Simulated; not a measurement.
# CdHgO2, r2SCAN: a self-consistent calculation at fixed positions

Program: an electronic-structure code (development build), plane waves with its own PAW datasets. The cell is strained, with displaced atoms. It was generated, and needn't be a real material.

## Input

Lengths are in Å, energies in eV and positions fractional. Keys for the starting density, mixing and convergence are left out.

```yaml
crystal:
  lattice:
    - [3.012878, 1.808702, 0.01115]
    - [2.990183, -1.769697, -0.007557]
    - [0.127178, -0.030986, -5.963967]
  atoms:
    - { symbol: Cd, position: [0.004177, 0.991578, 0.013146] }
    - { symbol: Hg, position: [0.505294, 0.549872, 0.504583] }
    - { symbol: O, position: [0.32498, 0.411603, 0.21406] }
    - { symbol: O, position: [0.677681, 0.678535, 0.78727] }
kpoints:
  mp_grid: { grid: [6, 6, 3], shift: [0.5, 0.0, 0.0] }
magnetization:
  spin_polarized: false
scf:
  occupations: { method: fermi_dirac }
  lower_state_search: "off"
hamiltonian:
  pseudopotentials: { kind: paw }
  xc: r2scan
basis:
  ecutwfc: 500
```

## Result

- Free energy: -23231.1045 eV per cell, -5807.7761 eV per atom (its zero depends on the PAW datasets)
- Energy extrapolated to zero smearing: -23231.1044 eV per cell
- Valence electrons: 52
- k-points at the start of the run: 54
- Spin: not polarised

Electrons near each atom are the smooth valence density's integral over a sphere (radii in Å: Cd 1.40, Hg 1.40, O 0.95). The spheres may overlap, only waves up to 11 Å⁻¹ are summed, and the values aren't ionic charges.

| Atom | Electrons |
|---|---|
| Cd 1 | 18.60 |
| Hg 2 | 18.85 |
| O 3 | 5.65 |
| O 4 | 5.65 |

Long-wave Fourier components of the smooth valence density, as its integral over the cell times exp(-iG·r), in electrons:

| h k l | d, Å | Re | Im |
|---|---|---|---|
| 0 0 1 | 5.964 | 2.85 | -0.96 |
| 1 0 0 | 3.091 | -3.12 | 0.09 |
| 0 1 0 | 3.056 | -4.26 | 6.30 |
| 1 1 0 | 3.001 | 22.0 | -2.92 |
| 0 0 2 | 2.982 | 17.5 | -2.84 |
| 1 0 1 | 2.746 | 15.9 | -1.98 |
| 1 0 -1 | 2.743 | 30.6 | 0.63 |
| 0 1 1 | 2.741 | 16.4 | -2.14 |
| 1 1 1 | 2.703 | 8.47 | 1.47 |
| 0 1 -1 | 2.698 | 27.8 | -2.81 |
| 1 1 -1 | 2.658 | -6.02 | 7.12 |
| 0 1 2 | 2.155 | 3.60 | 1.54 |
| 1 0 2 | 2.148 | 1.21 | -1.14 |
| 1 0 -2 | 2.144 | 6.59 | 1.21 |

This state isn't known to be the ground state.
